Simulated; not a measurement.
# Bi2CaC2O7, PBE: a self-consistent calculation at fixed positions

Program: an electronic-structure code (development build), plane waves with its own PAW datasets. The cell is a crystal's, with a point defect. It was generated, and needn't be a real material.

## Input

Lengths are in Å, energies in eV and positions fractional. Keys for the starting density, mixing and convergence are left out.

```yaml
crystal:
  lattice:
    - [-0.00465, 3.72639, -0.030698]
    - [3.767178, -0.004648, -0.113633]
    - [2.208439, 1.949227, -10.696215]
  atoms:
    - { symbol: Bi, position: [0.687124, 0.693337, 0.616862] }
    - { symbol: Bi, position: [0.307533, 0.306881, 0.385318] }
    - { symbol: Ca, position: [0.506915, 0.496536, 0.998645] }
    - { symbol: C, position: [0.915602, 0.918246, 0.178279] }
    - { symbol: C, position: [0.090072, 0.093109, 0.820093] }
    - { symbol: O, position: [0.745572, 0.248046, 0.509896] }
    - { symbol: O, position: [0.64109, 0.949947, 0.124576] }
    - { symbol: O, position: [0.225145, 0.928629, 0.123054] }
    - { symbol: O, position: [0.352236, 0.069793, 0.877164] }
    - { symbol: O, position: [0.76534, 0.07552, 0.876958] }
    - { symbol: O, position: [0.856589, 0.855476, 0.300787] }
    - { symbol: O, position: [0.147784, 0.145539, 0.701615] }
kpoints:
  mp_grid: { grid: [5, 5, 2], shift: [0.5, 0.0, 0.0] }
magnetization:
  spin_polarized: true
scf:
  occupations: { method: gaussian, width: 0.041 }
hamiltonian:
  pseudopotentials: { kind: paw }
  xc: pbe
total_charge: -1
basis:
  ecutwfc: 420
```

## Result

- Free energy: -31060.1708 eV per cell, -2588.3476 eV per atom (its zero depends on the PAW datasets)
- Energy extrapolated to zero smearing: -31060.1700 eV per cell
- Valence electrons: 91
- k-points at the start of the run: 26
- Spin: collinear
- Total spin moment of the cell: about -0.3 μB

Electrons near each atom are the smooth valence density's integral over a sphere (radii in Å: Bi 1.40, Ca 1.40, C 1.06, O 0.95). The spheres may overlap, only waves up to 11 Å⁻¹ are summed, and the values aren't ionic charges. The spin moments are the program's own, from other spheres that don't overlap.

| Atom | Electrons | Spin moment, μB |
|---|---|---|
| Bi 1 | 12.87 | 0.00 |
| Bi 2 | 12.78 | 0.01 |
| Ca 3 | 8.66 | -0.06 |
| C 4 | 6.45 | 0.01 |
| C 5 | 6.44 | -0.01 |
| O 6 | 5.73 | 0.00 |
| O 7 | 6.15 | 0.11 |
| O 8 | 6.26 | 0.11 |
| O 9 | 6.18 | -0.13 |
| O 10 | 6.19 | -0.13 |
| O 11 | 5.94 | 0.00 |
| O 12 | 6.00 | 0.00 |

Long-wave Fourier components of the smooth valence density, as its integral over the cell times exp(-iG·r), in electrons:

| h k l | d, Å | Re | Im |
|---|---|---|---|
| 0 0 1 | 10.608 | -1.16 | 0.60 |
| 0 0 2 | 5.304 | 3.77 | -0.52 |
| 0 1 1 | 3.744 | 15.2 | 3.69 |
| 1 0 1 | 3.680 | -8.16 | -4.94 |
| 0 1 0 | 3.666 | 15.3 | -5.76 |
| 1 0 0 | 3.659 | -8.14 | 4.72 |
| 0 0 3 | 3.536 | 2.10 | 0.71 |
| 0 1 2 | 3.409 | 7.51 | -5.28 |
| 1 0 2 | 3.319 | -1.89 | 4.89 |
| 1 0 -1 | 3.274 | -1.46 | -3.87 |
| 0 1 -1 | 3.240 | 6.40 | 4.30 |
| 0 1 3 | 2.904 | -28.6 | 4.69 |
| 1 0 3 | 2.823 | -22.2 | -4.24 |
| 1 0 -2 | 2.777 | -21.9 | 4.22 |

This state isn't known to be the ground state.
